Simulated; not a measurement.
# Mg2Sb2Ca, RPBE: a self-consistent calculation at fixed positions

Program: an electronic-structure code (development build), plane waves with its own PAW datasets. The cell is a known structure type with other elements put in, at an estimated volume. It was generated, and needn't be a real material.

## Input

Lengths are in Å, energies in eV and positions fractional. Keys for the starting density, mixing and convergence are left out.

```yaml
crystal:
  lattice:
    - [2.307329, 3.996411, 0.0]
    - [-2.307329, 3.996411, 0.0]
    - [0.0, 0.0, 7.492721]
  atoms:
    - { symbol: Mg, position: [0.3333, 0.3334, 0.6299] }
    - { symbol: Mg, position: [0.6667, 0.6666, 0.3701] }
    - { symbol: Sb, position: [0.3333, 0.3334, 0.2422] }
    - { symbol: Sb, position: [0.6667, 0.6666, 0.7578] }
    - { symbol: Ca, position: [0.0, 0.0, 0.0] }
kpoints:
  mp_grid: { grid: [5, 5, 3], shift: [0.0, 0.0, 0.0] }
magnetization:
  spin_polarized: false
scf:
  occupations: { method: fermi_dirac, width: 0.011 }
  lower_state_search: "off"
hamiltonian:
  pseudopotentials: { kind: paw }
  xc: rpbe
basis:
  ecutwfc: 420
```

## Result

- Free energy: -18664.2874 eV per cell, -3732.8575 eV per atom (its zero depends on the PAW datasets)
- Energy extrapolated to zero smearing: -18664.2874 eV per cell
- Valence electrons: 60
- k-points at the start of the run: 24
- Spin: not polarised

Electrons near each atom are the smooth valence density's integral over a sphere (radii in Å: Mg 1.40, Sb 1.40, Ca 1.40). The spheres may overlap, only waves up to 11 Å⁻¹ are summed, and the values aren't ionic charges.

| Atom | Electrons |
|---|---|
| Mg 1 | 8.91 |
| Mg 2 | 8.91 |
| Sb 3 | 13.29 |
| Sb 4 | 13.29 |
| Ca 5 | 8.41 |

Long-wave Fourier components of the smooth valence density, as its integral over the cell times exp(-iG·r), in electrons:

| h k l | d, Å | Re | Im |
|---|---|---|---|
| 0 0 1 | 7.493 | -2.51 | 0.00 |
| 0 1 0 | 3.996 | -12.1 | 0.00 |
| 1 1 0 | 3.996 | -12.1 | 0.00 |
| 1 0 0 | 3.996 | -12.1 | 0.00 |
| 0 0 2 | 3.746 | -15.4 | 0.00 |
| 0 1 1 | 3.526 | 2.98 | 0.00 |
| 0 1 -1 | 3.526 | 19.0 | 0.00 |
| 1 1 1 | 3.526 | 19.0 | 0.00 |
| 1 1 -1 | 3.526 | 2.97 | 0.00 |
| 1 0 1 | 3.526 | 2.97 | 0.00 |
| 1 0 -1 | 3.526 | 19.0 | 0.00 |
| 0 1 2 | 2.733 | 0.65 | 0.00 |
| 0 1 -2 | 2.733 | 26.8 | 0.00 |
| 1 0 2 | 2.733 | 0.63 | 0.00 |

This state isn't known to be the ground state.
